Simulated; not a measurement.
# Si2Tm2Ni2, PBE +U: a self-consistent calculation at fixed positions

Program: an electronic-structure code (development build), plane waves with its own PAW datasets. The cell is a known structure type with other elements put in, at an estimated volume. It was generated, and needn't be a real material.

## Input

Lengths are in Å, energies in eV and positions fractional. Keys for the starting density, mixing and convergence are left out.

```yaml
crystal:
  lattice:
    - [4.11455773, 0.0, 0.0]
    - [-2.05727937, 3.56331231, 0.0]
    - [0.0, 0.0, 7.13827087]
  atoms:
    - { symbol: Si, position: [0.3333, 0.6667, 0.75] }
    - { symbol: Si, position: [0.6666, 0.3333, 0.25] }
    - { symbol: Tm, position: [0.0, 0.0, 0.0], spin: 2.0 }
    - { symbol: Tm, position: [0.0, 0.0, 0.5], spin: -2.0 }
    - { symbol: Ni, position: [0.3333, 0.6667, 0.25], spin: 2.0 }
    - { symbol: Ni, position: [0.6666, 0.3333, 0.75], spin: -2.0 }
kpoints:
  mp_grid: { grid: [5, 5, 3], shift: [0.0, 0.0, 0.0] }
magnetization:
  spin_polarized: true
scf:
  occupations: { method: fermi_dirac, width: 0.1182 }
hamiltonian:
  pseudopotentials: { kind: paw }
  xc: pbe
  hubbard:
    projectors: atomic
    sites:
      - { species: Ni, l: d, u: 6.48, j: 0.8 }
      - { species: Tm, l: f, u: 5.16, j: 0.59 }
basis:
  ecutwfc: 420
```

## Result

- Free energy: -38773.0645 eV per cell, -6462.1774 eV per atom (its zero depends on the PAW datasets)
- Energy extrapolated to zero smearing: -38772.9077 eV per cell
- Valence electrons: 90
- k-points at the start of the run: 38
- Spin: collinear
- Total spin moment of the cell: about 0.0 μB

Electrons near each atom are the smooth valence density's integral over a sphere (radii in Å: Si 1.40, Tm 1.40, Ni 1.38). The spheres may overlap, only waves up to 11 Å⁻¹ are summed, and the values aren't ionic charges. The spin moments are the program's own, from other spheres that don't overlap.

| Atom | Electrons | Spin moment, μB |
|---|---|---|
| Si 1 | 3.50 | 0.00 |
| Si 2 | 3.50 | 0.00 |
| Tm 3 | 20.82 | 1.74 |
| Tm 4 | 20.82 | -1.74 |
| Ni 5 | 17.92 | 0.00 |
| Ni 6 | 17.92 | 0.00 |

Long-wave Fourier components of the smooth valence density, as the integral over the cell of the density times exp(-iG·r), in electrons:

| h k l | d, Å | Re | Im |
|---|---|---|---|
| 0 0 2 | 3.569 | 1.42 | 0.00 |
| 0 1 0 | 3.563 | 17.9 | 0.00 |
| 1 -1 0 | 3.563 | 17.9 | -0.01 |
| 1 0 0 | 3.563 | 17.9 | -0.01 |
| 0 1 1 | 3.188 | 22.2 | 0.00 |
| 0 1 -1 | 3.188 | -22.2 | 0.00 |
| 1 -1 1 | 3.188 | 22.2 | 0.01 |
| 1 -1 -1 | 3.188 | -22.2 | -0.01 |
| 1 0 1 | 3.188 | -22.2 | -0.01 |
| 1 0 -1 | 3.188 | 22.2 | 0.01 |
| 0 1 2 | 2.522 | 40.9 | 0.00 |
| 0 1 -2 | 2.522 | 40.9 | 0.00 |
| 1 -1 2 | 2.522 | 40.9 | 0.00 |
| 1 -1 -2 | 2.522 | 40.9 | 0.00 |

This state isn't known to be the ground state. An open f shell has many self-consistent states, and a run often ends in a higher one.
